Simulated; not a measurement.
# Br6Gd2, r2SCAN: a self-consistent calculation at fixed positions

Program: an electronic-structure code (development build), plane waves with its own PAW datasets. The cell matches entry 2107196 of the Crystallography Open Database, at 1.027 times its volume per atom.

## Input

Lengths are in Å, energies in eV and positions fractional. Keys for the starting density, mixing and convergence are left out.

```yaml
crystal:
  lattice:
    - [3.64430183, 6.31194691, 0.0]
    - [3.64430183, -6.31194691, 0.0]
    - [2.42812203, 0.0, -6.45990839]
  atoms:
    - { symbol: Br, position: [0.21, 0.21, 0.79] }
    - { symbol: Br, position: [0.79, 0.79, 0.21] }
    - { symbol: Br, position: [0.417, 0.083, 0.25] }
    - { symbol: Br, position: [0.917, 0.583, 0.75] }
    - { symbol: Br, position: [0.583, 0.917, 0.75] }
    - { symbol: Br, position: [0.083, 0.417, 0.25] }
    - { symbol: Gd, position: [0.167, 0.833, 0.0] }
    - { symbol: Gd, position: [0.833, 0.167, 0.0] }
kpoints:
  mp_grid: { grid: [3, 3, 3], shift: [0.5, 0.5, 0.5] }
magnetization:
  spin_polarized: false
scf:
  occupations: { method: fermi_dirac }
  lower_state_search: standard
hamiltonian:
  pseudopotentials: { kind: paw }
  xc: r2scan
basis:
  ecutwfc: 500
```

## Result

- Free energy: -35448.9354 eV per cell, -4431.1169 eV per atom (its zero depends on the PAW datasets)
- Energy extrapolated to zero smearing: -35448.7788 eV per cell
- Valence electrons: 78
- k-points at the start of the run: 14 (the crystal's symmetry wasn't imposed)
- Spin: not polarised

Electrons near each atom are the smooth valence density's integral over a sphere (radii in Å: Br 1.40, Gd 1.40). The spheres may overlap, only waves up to 11 Å⁻¹ are summed, and the values aren't ionic charges.

| Atom | Electrons |
|---|---|
| Br 1 | 6.18 |
| Br 2 | 6.18 |
| Br 3 | 6.09 |
| Br 4 | 6.09 |
| Br 5 | 6.09 |
| Br 6 | 6.09 |
| Gd 7 | 15.70 |
| Gd 8 | 15.70 |

Long-wave Fourier components of the smooth valence density, as its integral over the cell times exp(-iG·r), in electrons:

| h k l | d, Å | Re | Im |
|---|---|---|---|
| 0 0 1 | 6.460 | 33.7 | 0.00 |
| 1 -1 0 | 6.312 | -15.4 | 0.00 |
| 0 1 0 | 6.002 | 17.8 | 0.00 |
| 1 0 0 | 6.002 | 17.8 | 0.00 |
| 0 1 1 | 5.288 | 14.3 | 0.00 |
| 1 0 1 | 5.288 | 14.3 | 0.00 |
| 1 -1 1 | 4.515 | -11.1 | 0.00 |
| 1 -1 -1 | 4.515 | -11.1 | 0.00 |
| 0 1 -1 | 3.844 | 13.4 | 0.00 |
| 1 0 -1 | 3.844 | 13.4 | 0.00 |
| 1 -2 0 | 3.582 | -21.8 | 0.00 |
| 2 -1 0 | 3.582 | -21.8 | 0.00 |
| 1 1 1 | 3.581 | 25.6 | 0.00 |
| 1 1 0 | 3.411 | 2.75 | 0.00 |

This state isn't known to be the ground state.
